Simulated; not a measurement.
# TbS2Rb, LDA +U with spin-orbit coupling: a self-consistent calculation at fixed positions

Program: an electronic-structure code (development build), plane waves with its own PAW datasets. The cell matches entry 4030797 of the Crystallography Open Database, at 1.047 times its volume per atom.

## Input

Lengths are in Å, energies in eV and positions fractional. Keys for the starting density, mixing and convergence are left out.

```yaml
crystal:
  lattice:
    - [2.071512, 3.58796, 0.0]
    - [-2.071512, 3.58796, 0.0]
    - [-2.071512, 1.195983, 7.742447]
  atoms:
    - { symbol: Tb, position: [0.5, 0.0, 0.5], spin: 6, spin_axis: [0.8981, 0.08847, 0.4308] }
    - { symbol: S, position: [0.2315, 0.537, 0.6945] }
    - { symbol: S, position: [0.7685, 0.463, 0.3055] }
    - { symbol: Rb, position: [0.0, 0.0, 0.0] }
kpoints:
  mp_grid: { grid: [5, 5, 3], shift: [0.0, 0.5, 0.0] }
magnetization:
  noncollinear: true
  spin_orbit: true
scf:
  occupations: { method: fermi_dirac }
hamiltonian:
  pseudopotentials: { kind: paw_fr }
  xc: lda
  hubbard:
    projectors: all-electron-ortho-atomic
    sites: [{ species: Tb, l: f, u_eff: 2.09 }]
basis:
  ecutwfc: 420
```

## Result

- Free energy: -14661.8180 eV per cell, -3665.4545 eV per atom (its zero depends on the PAW datasets)
- Energy extrapolated to zero smearing: -14661.8177 eV per cell
- Valence electrons: 40
- k-points at the start of the run: 38
- Spin: spinor wavefunctions
- Total spin moment of the cell: about (4.3, 2.5, 3.3) μB

Electrons near each atom are the smooth valence density's integral over a sphere (radii in Å: Tb 1.40, S 1.32, Rb 1.40). The spheres may overlap, only waves up to 11 Å⁻¹ are summed, and the values aren't ionic charges. The spin moments are the program's own, under a smooth weight round each atom that overlaps its neighbours', so an atom can show some of a neighbour's spin and they needn't add up to the total.

| Atom | Electrons | Spin moment (x, y, z), μB |
|---|---|---|
| Tb 1 | 16.62 | 4.08, 2.36, 3.12 |
| S 2 | 5.30 | 0.00, 0.00, 0.00 |
| S 3 | 5.30 | 0.00, 0.00, 0.00 |
| Rb 4 | 7.45 | 0.00, 0.00, 0.00 |

Eigenvalues of the Hubbard occupation matrices (spin and orbital together):

- Tb 1 4f: 0.01 0.01 0.01 0.02 0.03 0.04 1.00 1.00 1.00 1.00 1.00 1.00 1.00 1.00

Long-wave Fourier components of the smooth valence density, as its integral over the cell times exp(-iG·r), in electrons:

| h k l | d, Å | Re | Im |
|---|---|---|---|
| 0 0 1 | 7.742 | -13.2 | 0.00 |
| 0 0 2 | 3.871 | 13.1 | 0.00 |
| 0 1 1 | 3.546 | -6.98 | 0.00 |
| 1 0 0 | 3.546 | -6.98 | 0.00 |
| 1 1 0 | 3.546 | -6.98 | 0.00 |
| 0 1 0 | 3.428 | 11.1 | 0.00 |
| 1 0 -1 | 3.428 | 11.1 | 0.00 |
| 1 1 1 | 3.428 | 11.1 | 0.00 |
| 0 1 2 | 3.052 | 20.8 | 0.00 |
| 1 0 1 | 3.052 | 20.8 | 0.00 |
| 1 1 -1 | 3.052 | 20.8 | 0.00 |
| 0 1 -1 | 2.840 | -4.50 | 0.00 |
| 1 0 -2 | 2.840 | -4.49 | 0.00 |
| 1 1 2 | 2.840 | -4.50 | 0.00 |

This state isn't known to be the ground state. An open f shell has many self-consistent states, and a run often ends in a higher one.
